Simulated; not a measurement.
# Cu4Sr2O6, PBE +U: a self-consistent calculation at fixed positions

Program: an electronic-structure code (development build), plane waves with its own PAW datasets. The cell matches entry 4124614 of the Crystallography Open Database, at 1.008 times its volume per atom.

## Input

Lengths are in Å, energies in eV and positions fractional. Keys for the starting density, mixing and convergence are left out.

```yaml
crystal:
  lattice:
    - [3.8932449, 0.0, 0.0]
    - [0.0, 10.6473977, 0.0]
    - [0.0, 0.0, 3.28749758]
  atoms:
    - { symbol: Cu, position: [0.75, 0.0711, 0.2456], spin: 1.0 }
    - { symbol: Cu, position: [0.75, 0.4289, 0.2456], spin: -1.0 }
    - { symbol: Cu, position: [0.25, 0.9289, 0.7544], spin: 1.0 }
    - { symbol: Cu, position: [0.25, 0.5711, 0.7544], spin: -1.0 }
    - { symbol: Sr, position: [0.25, 0.25, 0.753] }
    - { symbol: Sr, position: [0.75, 0.75, 0.247] }
    - { symbol: O, position: [0.25, 0.0698, 0.24] }
    - { symbol: O, position: [0.25, 0.4302, 0.24] }
    - { symbol: O, position: [0.75, 0.9302, 0.76] }
    - { symbol: O, position: [0.75, 0.5698, 0.76] }
    - { symbol: O, position: [0.75, 0.25, 0.5095] }
    - { symbol: O, position: [0.25, 0.75, 0.4905] }
kpoints:
  mp_grid: { grid: [5, 2, 6], shift: [0.0, 0.0, 0.5] }
magnetization:
  spin_polarized: true
scf:
  occupations: { method: gaussian, width: 0.0105 }
hamiltonian:
  pseudopotentials: { kind: paw }
  xc: pbe
  hubbard:
    projectors: all-electron-ortho-atomic
    sites: [{ species: Cu, l: d, u_eff: 6.35 }]
basis:
  ecutwfc: 420
```

## Result

- Free energy: -36986.3266 eV per cell, -3082.1939 eV per atom (its zero depends on the PAW datasets)
- Energy extrapolated to zero smearing: -36986.3266 eV per cell
- Valence electrons: 132
- k-points at the start of the run: 18
- Spin: collinear
- Total spin moment of the cell: about 0.0 μB

Electrons near each atom are the smooth valence density's integral over a sphere (radii in Å: Cu 1.40, Sr 1.40, O 0.95). The spheres may overlap, only waves up to 11 Å⁻¹ are summed, and the values aren't ionic charges. The spin moments are the program's own, from other spheres that don't overlap.

| Atom | Electrons | Spin moment, μB |
|---|---|---|
| Cu 1 | 18.77 | 0.64 |
| Cu 2 | 18.77 | -0.64 |
| Cu 3 | 18.77 | 0.64 |
| Cu 4 | 18.77 | -0.64 |
| Sr 5 | 8.59 | 0.00 |
| Sr 6 | 8.59 | 0.00 |
| O 7 | 5.70 | 0.19 |
| O 8 | 5.70 | -0.19 |
| O 9 | 5.70 | 0.19 |
| O 10 | 5.70 | -0.19 |
| O 11 | 5.75 | 0.00 |
| O 12 | 5.75 | 0.00 |

Long-wave Fourier components of the smooth valence density, as its integral over the cell times exp(-iG·r), in electrons:

| h k l | d, Å | Re | Im |
|---|---|---|---|
| 0 2 0 | 5.324 | 30.9 | 0.00 |
| 1 1 0 | 3.656 | 16.9 | 0.00 |
| 1 -1 0 | 3.656 | -16.9 | 0.00 |
| 0 0 1 | 3.288 | -6.48 | 0.00 |
| 0 1 1 | 3.141 | -22.7 | 0.00 |
| 0 1 -1 | 3.141 | 22.7 | 0.00 |
| 0 2 1 | 2.797 | 10.0 | 0.00 |
| 0 2 -1 | 2.797 | 10.0 | 0.00 |
| 0 4 0 | 2.662 | 1.80 | 0.00 |
| 1 3 0 | 2.623 | 36.6 | 0.00 |
| 1 -3 0 | 2.623 | -36.6 | 0.00 |
| 1 0 1 | 2.512 | 44.1 | 0.00 |
| 1 0 -1 | 2.512 | -44.1 | 0.00 |
| 1 1 1 | 2.445 | -7.61 | 0.00 |

This state isn't known to be the ground state.
